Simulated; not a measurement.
# As4K2, PBE: a self-consistent calculation at fixed positions

Program: an electronic-structure code (development build), plane waves with its own PAW datasets. The cell is a known structure type with other elements put in, at an estimated volume. It was generated, and needn't be a real material.

## Input

Lengths are in Å, energies in eV and positions fractional. Keys for the starting density, mixing and convergence are left out.

```yaml
crystal:
  lattice:
    - [4.243071, 0.0, 0.0]
    - [0.0, 4.243071, 0.0]
    - [0.0, 0.0, 8.690383]
  atoms:
    - { symbol: As, position: [0.0, 0.5, 0.33] }
    - { symbol: As, position: [0.5, 0.0, 0.67] }
    - { symbol: As, position: [0.0, 0.0, 0.0] }
    - { symbol: As, position: [0.5, 0.5, 0.0] }
    - { symbol: K, position: [0.0, 0.5, 0.735] }
    - { symbol: K, position: [0.5, 0.0, 0.265] }
kpoints:
  mp_grid: { grid: [4, 4, 2], shift: [0.0, 0.0, 0.5] }
magnetization:
  spin_polarized: false
scf:
  occupations: { method: gaussian, width: 0.0388 }
  lower_state_search: "off"
hamiltonian:
  pseudopotentials: { kind: paw }
  xc: pbe
basis:
  ecutwfc: 420
```

## Result

- Free energy: -22496.5662 eV per cell, -3749.4277 eV per atom (its zero depends on the PAW datasets)
- Energy extrapolated to zero smearing: -22496.5656 eV per cell
- Valence electrons: 78
- k-points at the start of the run: 6
- Spin: not polarised

Electrons near each atom are the smooth valence density's integral over a sphere (radii in Å: As 1.40, K 1.40). The spheres may overlap, only waves up to 11 Å⁻¹ are summed, and the values aren't ionic charges.

| Atom | Electrons |
|---|---|
| As 1 | 13.66 |
| As 2 | 13.66 |
| As 3 | 13.67 |
| As 4 | 13.67 |
| K 5 | 7.99 |
| K 6 | 7.99 |

Long-wave Fourier components of the smooth valence density, as its integral over the cell times exp(-iG·r), in electrons:

| h k l | d, Å | Re | Im |
|---|---|---|---|
| 0 0 1 | 8.690 | 13.1 | 0.00 |
| 0 0 2 | 4.345 | -1.77 | 0.00 |
| 0 1 1 | 3.813 | 0.00 | 7.99 |
| 0 1 -1 | 3.813 | 0.00 | -7.99 |
| 1 0 1 | 3.813 | 0.00 | -7.99 |
| 1 0 -1 | 3.813 | 0.00 | 7.99 |
| 0 1 2 | 3.036 | 0.00 | -15.0 |
| 0 1 -2 | 3.036 | 0.00 | 15.0 |
| 1 0 2 | 3.036 | 0.00 | 15.0 |
| 1 0 -2 | 3.036 | 0.00 | -15.0 |
| 1 1 0 | 3.000 | -10.0 | 0.00 |
| 1 -1 0 | 3.000 | -10.0 | 0.00 |
| 0 0 3 | 2.897 | 41.7 | 0.00 |
| 1 1 1 | 2.836 | 29.2 | 0.00 |

This state isn't known to be the ground state.
